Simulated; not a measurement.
# Li3SmCd2, PBE: a self-consistent calculation at fixed positions

Program: an electronic-structure code (development build), plane waves with its own PAW datasets. The cell is a known structure type with other elements put in, then strained and with its atoms displaced. It was generated, and needn't be a real material.

## Input

Lengths are in Å, energies in eV and positions fractional. Keys for the starting density, mixing and convergence are left out.

```yaml
crystal:
  lattice:
    - [2.160949, 3.76752, 0.006748]
    - [-2.17552, 3.775933, 0.007835]
    - [-0.001724, 0.01336, 6.895781]
  atoms:
    - { symbol: Li, position: [0.326216, 0.341456, 0.652715] }
    - { symbol: Li, position: [0.659166, 0.665999, 0.352492] }
    - { symbol: Li, position: [0.007609, 0.993264, 0.501868] }
    - { symbol: Sm, position: [0.001996, 0.997209, 0.003308] }
    - { symbol: Cd, position: [0.334304, 0.342609, 0.252144] }
    - { symbol: Cd, position: [0.685154, 0.662845, 0.753658] }
kpoints:
  mp_grid: { grid: [5, 5, 3], shift: [0.5, 0.0, 0.0] }
magnetization:
  spin_polarized: false
scf:
  occupations: { method: fermi_dirac }
  lower_state_search: "off"
hamiltonian:
  pseudopotentials: { kind: paw }
  xc: pbe
basis:
  ecutwfc: 420
```

## Result

- Free energy: -25363.1958 eV per cell, -4227.1993 eV per atom (its zero depends on the PAW datasets)
- Energy extrapolated to zero smearing: -25362.7393 eV per cell
- Valence electrons: 65
- k-points at the start of the run: 38
- Spin: not polarised

Electrons near each atom are the smooth valence density's integral over a sphere (radii in Å: Li 1.40, Sm 1.40, Cd 1.40). The spheres may overlap, only waves up to 11 Å⁻¹ are summed, and the values aren't ionic charges.

| Atom | Electrons |
|---|---|
| Li 1 | 2.93 |
| Li 2 | 2.93 |
| Li 3 | 2.74 |
| Sm 4 | 13.72 |
| Cd 5 | 18.91 |
| Cd 6 | 18.91 |

Long-wave Fourier components of the smooth valence density, as its integral over the cell times exp(-iG·r), in electrons:

| h k l | d, Å | Re | Im |
|---|---|---|---|
| 0 0 1 | 6.896 | 8.31 | -0.21 |
| 1 1 0 | 3.772 | -5.12 | 1.23 |
| 0 1 0 | 3.766 | -6.10 | 0.61 |
| 1 0 0 | 3.753 | -3.39 | 0.52 |
| 0 0 2 | 3.448 | -18.8 | 0.66 |
| 1 1 1 | 3.314 | 30.1 | -2.50 |
| 0 1 1 | 3.308 | -12.8 | 0.61 |
| 1 1 -1 | 3.304 | -13.2 | 1.87 |
| 0 1 -1 | 3.302 | 29.9 | 0.29 |
| 1 0 1 | 3.299 | -14.1 | 1.95 |
| 1 0 -1 | 3.295 | 31.2 | -1.05 |
| 1 1 2 | 2.550 | 24.5 | -1.76 |
| 0 1 2 | 2.546 | 19.2 | -0.69 |
| 1 0 2 | 2.541 | 17.1 | -1.55 |

This state isn't known to be the ground state.
